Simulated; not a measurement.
# HfC, PBEsol +U: a self-consistent calculation at fixed positions

Program: an electronic-structure code (development build), plane waves with its own PAW datasets. The cell is a known structure type with other elements put in, at an estimated volume. It was generated, and needn't be a real material.

## Input

Lengths are in Å, energies in eV and positions fractional. Keys for the starting density, mixing and convergence are left out.

```yaml
crystal:
  lattice:
    - [0.0, 2.453113, 2.453113]
    - [2.453113, 0.0, 2.453113]
    - [2.453113, 2.453113, 0.0]
  atoms:
    - { symbol: Hf, position: [0.0, 0.0, 0.0] }
    - { symbol: C, position: [0.5, 0.5, 0.5] }
kpoints:
  mp_grid: { grid: [6, 6, 6], shift: [0.0, 0.0, 0.0] }
magnetization:
  spin_polarized: false
scf:
  occupations: { method: fermi_dirac, width: 0.0289 }
  lower_state_search: "off"
hamiltonian:
  pseudopotentials: { kind: paw }
  xc: pbesol
  hubbard:
    projectors: all-electron-ortho-atomic
    sites: [{ species: Hf, l: d, u_eff: 3.87 }]
basis:
  ecutwfc: 420
```

## Result

- Free energy: -15842.4230 eV per cell, -7921.2115 eV per atom (its zero depends on the PAW datasets)
- Energy extrapolated to zero smearing: -15842.4218 eV per cell
- Valence electrons: 30
- k-points at the start of the run: 16
- Spin: not polarised

Electrons near each atom are the smooth valence density's integral over a sphere (radii in Å: Hf 1.40, C 1.06). The spheres may overlap, only waves up to 11 Å⁻¹ are summed, and the values aren't ionic charges.

| Atom | Electrons |
|---|---|
| Hf 1 | 23.83 |
| C 2 | 3.73 |

Eigenvalues of the Hubbard occupation matrices (for one spin):

- Hf 1 5d: 0.19 0.19 0.19 0.34 0.34

Long-wave Fourier components of the smooth valence density, as its integral over the cell times exp(-iG·r), in electrons:

| h k l | d, Å | Re | Im |
|---|---|---|---|
| 0 0 1 | 2.833 | 14.4 | 0.00 |
| 0 1 0 | 2.833 | 14.4 | 0.00 |
| 1 0 0 | 2.833 | 14.4 | 0.00 |
| 1 1 1 | 2.833 | 14.4 | 0.00 |
| 0 1 1 | 2.453 | 16.7 | 0.00 |
| 1 0 1 | 2.453 | 16.7 | 0.00 |
| 1 1 0 | 2.453 | 16.7 | 0.00 |
| 0 1 -1 | 1.735 | 10.8 | 0.00 |
| 1 0 -1 | 1.735 | 10.8 | 0.00 |
| 1 1 2 | 1.735 | 10.8 | 0.00 |
| 1 -1 0 | 1.735 | 10.8 | 0.00 |
| 1 2 1 | 1.735 | 10.8 | 0.00 |
| 2 1 1 | 1.735 | 10.8 | 0.00 |
| 0 1 2 | 1.479 | 7.31 | 0.00 |

This state isn't known to be the ground state.
